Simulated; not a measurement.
# SrF6Cr, r2SCAN +U: a self-consistent calculation at fixed positions

Program: an electronic-structure code (development build), plane waves with its own PAW datasets. The cell matches entry 1525279 of the Crystallography Open Database, at 1.005 times its volume per atom.

## Input

Lengths are in Å, energies in eV and positions fractional. Keys for the starting density, mixing and convergence are left out.

```yaml
crystal:
  lattice:
    - [3.56011516, 2.05543191, 2.29128391]
    - [-3.56011516, 2.05543191, 2.29128391]
    - [0.0, -4.11086383, 2.29128391]
  atoms:
    - { symbol: Sr, position: [0.5, 0.5, 0.5] }
    - { symbol: F, position: [0.263, 0.888, 0.263] }
    - { symbol: F, position: [0.263, 0.263, 0.888] }
    - { symbol: F, position: [0.888, 0.263, 0.263] }
    - { symbol: F, position: [0.737, 0.112, 0.737] }
    - { symbol: F, position: [0.112, 0.737, 0.737] }
    - { symbol: F, position: [0.737, 0.737, 0.112] }
    - { symbol: Cr, position: [0.0, 0.0, 0.0] }
kpoints:
  mp_grid: { grid: [4, 4, 4], shift: [0.0, 0.0, 0.0] }
magnetization:
  spin_polarized: true
scf:
  occupations: { method: fermi_dirac }
hamiltonian:
  pseudopotentials: { kind: paw }
  xc: r2scan
  hubbard: { projectors: atomic, sites: [{ species: Cr, l: d, u_eff: 6.27 }] }
basis:
  ecutwfc: 500
```

## Result

- Free energy: -11799.4704 eV per cell, -1474.9338 eV per atom (its zero depends on the PAW datasets)
- Energy extrapolated to zero smearing: -11799.4702 eV per cell
- Valence electrons: 66
- k-points at the start of the run: 36 (the crystal's symmetry wasn't imposed)
- Spin: collinear
- Total spin moment of the cell: about 2.0 μB

Electrons near each atom are the smooth valence density's integral over a sphere (radii in Å: Sr 1.40, F 0.96, Cr 1.40). The spheres may overlap, only waves up to 11 Å⁻¹ are summed, and the values aren't ionic charges. The spin moments are the program's own, from other spheres that don't overlap.

| Atom | Electrons | Spin moment, μB |
|---|---|---|
| Sr 1 | 7.92 | 0.00 |
| F 2 | 6.77 | -0.04 |
| F 3 | 6.77 | -0.04 |
| F 4 | 6.78 | -0.01 |
| F 5 | 6.77 | -0.04 |
| F 6 | 6.78 | -0.01 |
| F 7 | 6.77 | -0.04 |
| Cr 8 | 15.43 | 1.75 |

Eigenvalues of the Hubbard occupation matrices (spin up; spin down):

- Cr 8 3d: 0.43 0.52 0.54 0.97 0.98; 0.20 0.21 0.25 0.46 0.46

Long-wave Fourier components of the smooth valence density, as its integral over the cell times exp(-iG·r), in electrons:

| h k l | d, Å | Re | Im |
|---|---|---|---|
| 0 1 0 | 4.590 | 12.1 | 0.00 |
| 1 0 0 | 4.590 | 12.1 | 0.00 |
| 0 0 1 | 4.590 | 12.1 | 0.00 |
| 1 -1 0 | 3.560 | 10.5 | 0.00 |
| 0 1 -1 | 3.560 | 10.5 | 0.00 |
| 1 0 -1 | 3.560 | 10.5 | 0.00 |
| 0 1 1 | 3.002 | 15.6 | 0.00 |
| 1 0 1 | 3.002 | 15.7 | 0.00 |
| 1 1 0 | 3.002 | 15.7 | 0.00 |
| 1 -1 1 | 2.813 | 13.7 | 0.00 |
| 1 -1 -1 | 2.813 | 13.7 | 0.00 |
| 1 1 -1 | 2.813 | 13.7 | 0.00 |
| 0 2 0 | 2.295 | -6.01 | 0.00 |
| 2 0 0 | 2.295 | -5.92 | 0.00 |

This state isn't known to be the ground state.
